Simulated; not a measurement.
# Se4Cu2O10, r2SCAN: a self-consistent calculation at fixed positions

Program: an electronic-structure code (development build), plane waves with its own PAW datasets. The cell is a slab in vacuum. It was generated, and needn't be a real material.

## Input

Lengths are in Å, energies in eV and positions fractional. Keys for the starting density, mixing and convergence are left out.

```yaml
crystal:
  lattice:
    - [7.844183, 0.0, 0.0]
    - [2.236521, -6.129237, 0.0]
    - [0.0, 0.0, 22.38991404]
  atoms:
    - { symbol: Se, position: [0.250693, 0.042714, 0.5496003] }
    - { symbol: Se, position: [0.376935, 0.560645, 0.49478965] }
    - { symbol: Se, position: [0.860635, 0.61163, 0.46821372] }
    - { symbol: Se, position: [0.729323, 0.085971, 0.52684586] }
    - { symbol: Cu, position: [0.505175, 0.980304, 0.40919074] }
    - { symbol: Cu, position: [0.005238, 0.991129, 0.4125057] }
    - { symbol: O, position: [0.283383, 0.877636, 0.48272584] }
    - { symbol: O, position: [0.808375, 0.806774, 0.53396663] }
    - { symbol: O, position: [0.430237, 0.948087, 0.58949164] }
    - { symbol: O, position: [0.219024, 0.538035, 0.53991357] }
    - { symbol: O, position: [0.663648, 0.70196, 0.42959098] }
    - { symbol: O, position: [0.873957, 0.136689, 0.4808847] }
    - { symbol: O, position: [0.098255, 0.962051, 0.59080926] }
    - { symbol: O, position: [0.545131, 0.524832, 0.53911816] }
    - { symbol: O, position: [0.994479, 0.695305, 0.43243602] }
    - { symbol: O, position: [0.549766, 0.111189, 0.47995662] }
kpoints:
  mp_grid: { grid: [3, 3, 1], shift: [0.5, 0.0, 0.0] }
magnetization:
  spin_polarized: false
scf:
  occupations: { method: fermi_dirac }
hamiltonian:
  pseudopotentials: { kind: paw }
  xc: r2scan
basis:
  ecutwfc: 500
```

## Result

- Free energy: -40838.4713 eV per cell, -2552.4045 eV per atom (its zero depends on the PAW datasets)
- Energy extrapolated to zero smearing: -40838.3283 eV per cell
- Valence electrons: 162
- k-points at the start of the run: 5
- Spin: not polarised

Electrons near each atom are the smooth valence density's integral over a sphere (radii in Å: Se 1.40, Cu 1.40, O 0.95). The spheres may overlap, only waves up to 11 Å⁻¹ are summed, and the values aren't ionic charges.

| Atom | Electrons |
|---|---|
| Se 1 | 16.70 |
| Se 2 | 16.77 |
| Se 3 | 16.83 |
| Se 4 | 16.74 |
| Cu 5 | 18.55 |
| Cu 6 | 18.34 |
| O 7 | 5.70 |
| O 8 | 5.78 |
| O 9 | 5.75 |
| O 10 | 5.70 |
| O 11 | 5.79 |
| O 12 | 5.84 |
| O 13 | 5.57 |
| O 14 | 5.79 |
| O 15 | 5.94 |
| O 16 | 5.78 |

Long-wave Fourier components of the smooth valence density, as its integral over the cell times exp(-iG·r), in electrons:

| h k l | d, Å | Re | Im |
|---|---|---|---|
| 0 0 1 | 22.390 | -150 | -12.4 |
| 0 0 2 | 11.195 | 118 | 20.3 |
| 0 0 3 | 7.463 | -75.2 | -20.9 |
| 1 0 0 | 7.369 | -5.84 | 1.90 |
| 1 0 1 | 7.000 | 15.1 | -5.70 |
| 1 0 -1 | 7.000 | -3.51 | 0.63 |
| 1 0 2 | 6.155 | -22.1 | 10.3 |
| 1 0 -2 | 6.155 | 10.5 | -1.96 |
| 0 1 0 | 6.129 | 46.6 | 24.0 |
| 0 1 1 | 5.912 | -32.8 | -27.9 |
| 0 1 -1 | 5.912 | -46.0 | -15.8 |
| 1 1 0 | 5.787 | 3.20 | 2.77 |
| 1 1 1 | 5.603 | -0.91 | 1.12 |
| 1 1 -1 | 5.603 | -7.01 | -9.31 |

This state isn't known to be the ground state.
